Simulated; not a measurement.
# Sr3NSn, PBEsol: a self-consistent calculation at fixed positions

Program: an electronic-structure code (development build), plane waves with its own PAW datasets. The cell is a known structure type with other elements put in, then strained and with its atoms displaced. It was generated, and needn't be a real material.

## Input

Lengths are in Å, energies in eV and positions fractional. Keys for the starting density, mixing and convergence are left out.

```yaml
crystal:
  lattice:
    - [4.908173, -0.006292, 0.05208]
    - [-0.006292, 4.812494, 0.061155]
    - [0.05208, 0.061155, 5.156316]
  atoms:
    - { symbol: Sr, position: [0.985628, 0.514467, 0.482934] }
    - { symbol: Sr, position: [0.54233, 0.962581, 0.48546] }
    - { symbol: Sr, position: [0.511045, 0.578439, 0.012831] }
    - { symbol: "N", position: [0.495345, 0.522505, 0.487582] }
    - { symbol: Sn, position: [0.976358, 0.016166, 0.999467] }
kpoints:
  mp_grid: { grid: [4, 4, 4], shift: [0.0, 0.0, 0.0] }
magnetization:
  spin_polarized: false
scf:
  occupations: { method: fermi_dirac }
  lower_state_search: "off"
hamiltonian:
  pseudopotentials: { kind: paw }
  xc: pbesol
basis:
  ecutwfc: 420
```

## Result

- Free energy: -16806.9752 eV per cell, -3361.3950 eV per atom (its zero depends on the PAW datasets)
- Energy extrapolated to zero smearing: -16806.9160 eV per cell
- Valence electrons: 49
- k-points at the start of the run: 36
- Spin: not polarised

Electrons near each atom are the smooth valence density's integral over a sphere (radii in Å: Sr 1.40, N 1.02, Sn 1.40). The spheres may overlap, only waves up to 11 Å⁻¹ are summed, and the values aren't ionic charges.

| Atom | Electrons |
|---|---|
| Sr 1 | 8.22 |
| Sr 2 | 8.38 |
| Sr 3 | 8.20 |
| N 4 | 4.82 |
| Sn 5 | 12.36 |

Long-wave Fourier components of the smooth valence density, as its integral over the cell times exp(-iG·r), in electrons:

| h k l | d, Å | Re | Im |
|---|---|---|---|
| 0 0 1 | 5.154 | -0.43 | -2.37 |
| 1 0 0 | 4.907 | -0.35 | 4.55 |
| 0 1 0 | 4.811 | 0.24 | 5.12 |
| 1 0 1 | 3.591 | 7.90 | 0.63 |
| 0 1 1 | 3.561 | 9.01 | 0.14 |
| 1 0 -1 | 3.518 | 7.38 | -0.74 |
| 0 1 -1 | 3.475 | 8.01 | -1.50 |
| 1 -1 0 | 3.441 | 7.63 | 6.75 |
| 1 1 0 | 3.430 | 6.83 | -2.65 |
| 1 1 1 | 2.899 | 16.8 | -1.38 |
| 1 -1 -1 | 2.866 | 16.0 | 1.58 |
| 1 -1 1 | 2.858 | 16.6 | 2.07 |
| 1 1 -1 | 2.814 | 16.7 | -1.97 |
| 0 0 2 | 2.577 | 21.1 | 1.44 |

This state isn't known to be the ground state.
